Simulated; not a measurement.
# Hf2Si2Te2B, r2SCAN: a self-consistent calculation at fixed positions

Program: an electronic-structure code (development build), plane waves with its own PAW datasets. The cell is a crystal's, with a point defect. It was generated, and needn't be a real material.

## Input

Lengths are in Å, energies in eV and positions fractional. Keys for the starting density, mixing and convergence are left out.

```yaml
crystal:
  lattice:
    - [3.859374, -0.057478, 0.170111]
    - [-0.057478, 3.730435, -0.04558]
    - [0.451002, -0.120844, 10.12408]
  atoms:
    - { symbol: Hf, position: [0.996173, 0.481341, 0.215766] }
    - { symbol: Hf, position: [0.505778, 0.995133, 0.780545] }
    - { symbol: Si, position: [0.992766, 0.0067, 0.99443] }
    - { symbol: Si, position: [0.501912, 0.491472, 0.990637] }
    - { symbol: Te, position: [0.006577, 0.505477, 0.652981] }
    - { symbol: Te, position: [0.481983, 0.01514, 0.359425] }
    - { symbol: B, position: [0.019143, 0.517716, 0.947755] }
kpoints:
  mp_grid: { grid: [5, 5, 2], shift: [0.0, 0.0, 0.0] }
magnetization:
  spin_polarized: false
scf:
  occupations: { method: fermi_dirac }
  lower_state_search: "off"
hamiltonian:
  pseudopotentials: { kind: paw }
  xc: r2scan
basis:
  ecutwfc: 500
```

## Result

- Free energy: -46891.4918 eV per cell, -6698.7845 eV per atom (its zero depends on the PAW datasets)
- Energy extrapolated to zero smearing: -46891.4618 eV per cell
- Valence electrons: 95
- k-points at the start of the run: 26
- Spin: not polarised

Electrons near each atom are the smooth valence density's integral over a sphere (radii in Å: Hf 1.40, Si 1.40, Te 1.40, B 1.15). The spheres may overlap, only waves up to 11 Å⁻¹ are summed, and the values aren't ionic charges.

| Atom | Electrons |
|---|---|
| Hf 1 | 23.77 |
| Hf 2 | 23.90 |
| Si 3 | 3.97 |
| Si 4 | 3.87 |
| Te 5 | 14.24 |
| Te 6 | 14.18 |
| B 7 | 3.30 |

Long-wave Fourier components of the smooth valence density, as its integral over the cell times exp(-iG·r), in electrons:

| h k l | d, Å | Re | Im |
|---|---|---|---|
| 0 0 1 | 10.092 | 1.59 | 2.05 |
| 0 0 2 | 5.046 | -40.4 | 1.47 |
| 1 0 0 | 3.847 | 1.88 | -0.69 |
| 0 1 0 | 3.728 | -1.70 | -2.36 |
| 1 0 1 | 3.704 | 2.02 | -18.9 |
| 0 1 -1 | 3.523 | 1.26 | -19.4 |
| 1 0 -1 | 3.494 | 3.40 | 20.8 |
| 0 1 1 | 3.473 | -6.52 | 19.5 |
| 0 0 3 | 3.364 | 1.35 | -1.24 |
| 1 0 2 | 3.198 | 0.88 | -33.3 |
| 0 1 -2 | 3.031 | -0.24 | -29.7 |
| 0 1 2 | 2.967 | -0.11 | 32.1 |
| 1 0 -2 | 2.937 | -0.63 | 29.8 |
| 1 -1 0 | 2.716 | -48.8 | 0.91 |

This state isn't known to be the ground state.
